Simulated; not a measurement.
# Os2Se4, RPBE: a self-consistent calculation at fixed positions

Program: an electronic-structure code (development build), plane waves with its own PAW datasets. The cell is a known structure type with other elements put in, at an estimated volume. It was generated, and needn't be a real material.

## Input

Lengths are in Å, energies in eV and positions fractional. Keys for the starting density, mixing and convergence are left out.

```yaml
crystal:
  lattice:
    - [3.61521297, 0.0, 0.0]
    - [0.0, 4.76306918, 0.0]
    - [0.0, 0.0, 5.78219462]
  atoms:
    - { symbol: Os, position: [0.0, 0.0, 0.0] }
    - { symbol: Os, position: [0.5, 0.5, 0.5] }
    - { symbol: Se, position: [0.0, 0.203, 0.375] }
    - { symbol: Se, position: [0.5, 0.297, 0.875] }
    - { symbol: Se, position: [0.0, 0.797, 0.625] }
    - { symbol: Se, position: [0.5, 0.703, 0.125] }
kpoints:
  mp_grid: { grid: [5, 4, 3], shift: [0.5, 0.5, 0.0] }
magnetization:
  spin_polarized: false
scf:
  occupations: { method: fermi_dirac }
  lower_state_search: "off"
hamiltonian:
  pseudopotentials: { kind: paw }
  xc: rpbe
basis:
  ecutwfc: 420
```

## Result

- Free energy: -44695.3170 eV per cell, -7449.2195 eV per atom (its zero depends on the PAW datasets)
- Energy extrapolated to zero smearing: -44695.3165 eV per cell
- Valence electrons: 96
- k-points at the start of the run: 12
- Spin: not polarised

Electrons near each atom are the smooth valence density's integral over a sphere (radii in Å: Os 1.40, Se 1.40). The spheres may overlap, only waves up to 11 Å⁻¹ are summed, and the values aren't ionic charges.

| Atom | Electrons |
|---|---|
| Os 1 | 15.41 |
| Os 2 | 15.41 |
| Se 3 | 15.55 |
| Se 4 | 15.55 |
| Se 5 | 15.55 |
| Se 6 | 15.55 |

Long-wave Fourier components of the smooth valence density, as the integral over the cell of the density times exp(-iG·r), in electrons:

| h k l | d, Å | Re | Im |
|---|---|---|---|
| 0 1 1 | 3.676 | 11.9 | 0.00 |
| 0 1 -1 | 3.676 | 11.9 | 0.00 |
| 1 0 1 | 3.065 | -12.4 | 0.00 |
| 1 0 -1 | 3.065 | -12.4 | 0.00 |
| 0 0 2 | 2.891 | 17.6 | 0.00 |
| 1 1 0 | 2.880 | 29.8 | 0.00 |
| 1 -1 0 | 2.880 | 29.8 | 0.00 |
| 1 1 1 | 2.578 | -26.3 | 0.00 |
| 1 1 -1 | 2.578 | 26.3 | 0.00 |
| 1 -1 1 | 2.578 | 26.3 | 0.00 |
| 1 -1 -1 | 2.578 | -26.3 | 0.00 |
| 0 1 2 | 2.471 | 36.1 | 0.00 |
| 0 1 -2 | 2.471 | -36.1 | 0.00 |
| 0 2 0 | 2.381 | -16.8 | 0.00 |

This state isn't known to be the ground state.
